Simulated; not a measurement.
# K2AuCl6, a composed functional: a self-consistent calculation at fixed positions

Program: an electronic-structure code (development build), plane waves with its own PAW datasets. The cell is a known structure type with other elements put in, then strained and with its atoms displaced. It was generated, and needn't be a real material.

## Input

Lengths are in Å, energies in eV and positions fractional. Keys for the starting density, mixing and convergence are left out.

```yaml
crystal:
  lattice:
    - [0.269891, 4.030777, 4.263549]
    - [4.295076, -0.038367, 4.571807]
    - [4.066051, 4.110011, 0.190657]
  atoms:
    - { symbol: K, position: [0.218015, 0.230922, 0.291549] }
    - { symbol: K, position: [0.759831, 0.705629, 0.789473] }
    - { symbol: Au, position: [0.022473, 6.2e-05, 0.989371] }
    - { symbol: Cl, position: [0.742351, 0.287435, 0.226702] }
    - { symbol: Cl, position: [0.236062, 0.762409, 0.247783] }
    - { symbol: Cl, position: [0.232787, 0.75884, 0.744028] }
    - { symbol: Cl, position: [0.758186, 0.244742, 0.795054] }
    - { symbol: Cl, position: [0.236754, 0.267878, 0.752161] }
    - { symbol: Cl, position: [0.769342, 0.76024, 0.238449] }
kpoints:
  mp_grid: { grid: [2, 2, 2], shift: [0, 0, 0] }
magnetization:
  spin_polarized: false
scf:
  occupations: { method: fermi_dirac, width: 0.0205 }
hamiltonian:
  pseudopotentials: { kind: paw }
  xc: { exchange: pbe, correlation: pbe, exx: { coeff: 0.41 } }
basis:
  ecutwfc: 420
```

## Result

The hybrid ran on the mesh above. Its free energy and density were then corrected to a 4×4×4 mesh, by adding the change that a PBE run showed between the two meshes.

- Free energy: -22707.9324 eV per cell, -2523.1036 eV per atom (its zero depends on the PAW datasets)
- Valence electrons: 79
- k-points at the start of the run: 8
- Spin: not polarised

Electrons near each atom are the smooth valence density's integral over a sphere (radii in Å: K 1.40, Au 1.40, Cl 1.28). The spheres may overlap, only waves up to 11 Å⁻¹ are summed, and the values aren't ionic charges.

| Atom | Electrons |
|---|---|
| K 1 | 8.03 |
| K 2 | 8.10 |
| Au 3 | 20.31 |
| Cl 4 | 6.64 |
| Cl 5 | 6.98 |
| Cl 6 | 6.83 |
| Cl 7 | 7.17 |
| Cl 8 | 6.65 |
| Cl 9 | 6.61 |

Long-wave Fourier components of the smooth valence density, as its integral over the cell times exp(-iG·r), in electrons:

| h k l | d, Å | Re | Im |
|---|---|---|---|
| 0 1 0 | 4.997 | 13.8 | -0.10 |
| 1 1 1 | 4.943 | 16.2 | -1.47 |
| 0 0 1 | 4.654 | 17.5 | 0.87 |
| 1 0 0 | 4.537 | 18.6 | -1.91 |
| 1 1 0 | 4.297 | 11.8 | -5.19 |
| 1 0 1 | 4.088 | 11.5 | 4.10 |
| 0 1 1 | 4.024 | 10.8 | 0.11 |
| 1 2 1 | 3.129 | 14.6 | 2.31 |
| 0 1 -1 | 3.006 | 13.3 | 2.10 |
| 2 1 1 | 2.920 | 14.0 | 0.51 |
| 1 1 2 | 2.886 | 14.4 | -1.79 |
| 1 -1 0 | 2.850 | 13.7 | -4.08 |
| 1 0 -1 | 2.777 | 12.9 | 2.02 |
| 1 2 0 | 2.675 | 9.29 | -1.04 |

This state isn't known to be the ground state.
